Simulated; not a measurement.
# CrF6K2Na, r2SCAN: a self-consistent calculation at fixed positions

Program: an electronic-structure code (development build), plane waves with its own PAW datasets. The cell is strained, with displaced atoms. It was generated, and needn't be a real material.

## Input

Lengths are in Å, energies in eV and positions fractional. Keys for the starting density, mixing and convergence are left out.

```yaml
crystal:
  lattice:
    - [-0.117822, 4.081944, 3.978783]
    - [4.120124, -0.155907, 4.016868]
    - [4.133962, 4.133867, -0.169745]
  atoms:
    - { symbol: Cr, position: [0.998326, 0.997751, 0.015427] }
    - { symbol: F, position: [0.76916, 0.231248, 0.236725] }
    - { symbol: F, position: [0.233229, 0.763833, 0.228964] }
    - { symbol: F, position: [0.248838, 0.760427, 0.776703] }
    - { symbol: F, position: [0.773017, 0.227519, 0.768351] }
    - { symbol: F, position: [0.234591, 0.219771, 0.776805] }
    - { symbol: F, position: [0.774021, 0.768715, 0.241421] }
    - { symbol: K, position: [0.257322, 0.250269, 0.256217] }
    - { symbol: K, position: [0.754642, 0.751548, 0.749242] }
    - { symbol: Na, position: [0.496327, 0.503157, 0.494338] }
kpoints:
  mp_grid: { grid: [4, 4, 4], shift: [0.0, 0.0, 0.5] }
magnetization:
  spin_polarized: false
scf:
  occupations: { method: fermi_dirac }
  lower_state_search: "off"
hamiltonian:
  pseudopotentials: { kind: paw }
  xc: r2scan
basis:
  ecutwfc: 500
```

## Result

- Free energy: -12825.9655 eV per cell, -1282.5966 eV per atom (its zero depends on the PAW datasets)
- Energy extrapolated to zero smearing: -12825.7637 eV per cell
- Valence electrons: 83
- k-points at the start of the run: 32
- Spin: not polarised

Electrons near each atom are the smooth valence density's integral over a sphere (radii in Å: Cr 1.40, F 0.96, K 1.40, Na 1.40). The spheres may overlap, only waves up to 11 Å⁻¹ are summed, and the values aren't ionic charges.

| Atom | Electrons |
|---|---|
| Cr 1 | 14.38 |
| F 2 | 6.76 |
| F 3 | 6.76 |
| F 4 | 6.74 |
| F 5 | 6.74 |
| F 6 | 6.76 |
| F 7 | 6.77 |
| K 8 | 7.81 |
| K 9 | 7.81 |
| Na 10 | 8.51 |

Long-wave Fourier components of the smooth valence density, as its integral over the cell times exp(-iG·r), in electrons:

| h k l | d, Å | Re | Im |
|---|---|---|---|
| 0 0 1 | 4.884 | 8.08 | -1.45 |
| 0 1 0 | 4.859 | 8.46 | 0.45 |
| 1 0 0 | 4.800 | 7.64 | -0.18 |
| 1 1 1 | 4.621 | 9.78 | -1.31 |
| 0 1 1 | 4.183 | 18.3 | -0.11 |
| 1 0 1 | 4.181 | 18.3 | -1.97 |
| 1 1 0 | 4.077 | 18.6 | 0.44 |
| 1 -1 0 | 2.997 | 15.3 | 0.65 |
| 0 1 -1 | 2.996 | 15.5 | 0.33 |
| 1 0 -1 | 2.969 | 15.2 | 0.22 |
| 1 1 2 | 2.919 | 15.1 | -2.00 |
| 1 2 1 | 2.873 | 15.2 | 0.04 |
| 2 1 1 | 2.848 | 14.9 | -1.66 |
| 1 -1 1 | 2.562 | -0.12 | -1.38 |

This state isn't known to be the ground state.
